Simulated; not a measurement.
# Si4O8, r2SCAN: a self-consistent calculation at fixed positions

Program: an electronic-structure code (development build), plane waves with its own PAW datasets. The cell matches entry 9006302 of the Crystallography Open Database, at 0.982 times its volume per atom.

## Input

Lengths are in Å, energies in eV and positions fractional. Keys for the starting density, mixing and convergence are left out.

```yaml
crystal:
  lattice:
    - [4.68042572, 0.0, 0.0]
    - [0.0, 5.49558843, 0.0]
    - [-1.52426481, 0.0, 4.73770581]
  atoms:
    - { symbol: Si, position: [0.0, 0.5, 0.0] }
    - { symbol: Si, position: [0.53662, 0.5, 0.53762] }
    - { symbol: Si, position: [0.95079, 0.0, 0.21653] }
    - { symbol: Si, position: [0.54481, 0.0, 0.5583] }
    - { symbol: O, position: [0.30313, 0.0, 0.2568] }
    - { symbol: O, position: [0.46696, 0.74682, 0.68687] }
    - { symbol: O, position: [0.46696, 0.25318, 0.68687] }
    - { symbol: O, position: [0.90747, 0.5, 0.65132] }
    - { symbol: O, position: [0.82996, 0.25443, 0.05792] }
    - { symbol: O, position: [0.82996, 0.74557, 0.05792] }
    - { symbol: O, position: [0.87559, 0.0, 0.51469] }
    - { symbol: O, position: [0.35985, 0.5, 0.19218] }
kpoints:
  mp_grid: { grid: [4, 4, 4], shift: [0.5, 0.0, 0.0] }
magnetization:
  spin_polarized: false
scf:
  occupations: { method: gaussian, width: 0.0535 }
  lower_state_search: "off"
hamiltonian:
  pseudopotentials: { kind: paw }
  xc: r2scan
basis:
  ecutwfc: 500
```

## Result

- Free energy: -7115.2706 eV per cell, -592.9392 eV per atom (its zero depends on the PAW datasets)
- Energy extrapolated to zero smearing: -7115.2706 eV per cell
- Valence electrons: 64
- k-points at the start of the run: 24
- Spin: not polarised

Electrons near each atom are the smooth valence density's integral over a sphere (radii in Å: Si 1.40, O 0.95). The spheres may overlap, only waves up to 11 Å⁻¹ are summed, and the values aren't ionic charges.

| Atom | Electrons |
|---|---|
| Si 1 | 6.84 |
| Si 2 | 7.02 |
| Si 3 | 7.43 |
| Si 4 | 7.60 |
| O 5 | 6.09 |
| O 6 | 6.04 |
| O 7 | 6.04 |
| O 8 | 5.98 |
| O 9 | 6.03 |
| O 10 | 6.03 |
| O 11 | 6.01 |
| O 12 | 5.95 |

Long-wave Fourier components of the smooth valence density, as its integral over the cell times exp(-iG·r), in electrons:

| h k l | d, Å | Re | Im |
|---|---|---|---|
| 0 1 0 | 5.496 | -0.51 | 0.00 |
| 0 0 1 | 4.738 | -2.46 | -0.28 |
| 1 0 0 | 4.455 | -2.16 | 6.15 |
| 1 0 -1 | 3.895 | 11.9 | 6.92 |
| 0 1 1 | 3.588 | -5.30 | -5.26 |
| 0 1 -1 | 3.588 | -5.30 | 5.26 |
| 1 1 0 | 3.461 | 0.92 | 0.00 |
| 1 -1 0 | 3.461 | 0.92 | 0.00 |
| 1 1 -1 | 3.178 | -1.84 | 4.40 |
| 1 -1 -1 | 3.178 | -1.84 | 4.40 |
| 1 0 1 | 2.841 | -1.77 | -1.16 |
| 0 2 0 | 2.748 | 2.28 | 0.00 |
| 1 1 1 | 2.523 | 0.33 | -4.38 |
| 1 -1 1 | 2.523 | 0.33 | -4.38 |

This state isn't known to be the ground state.
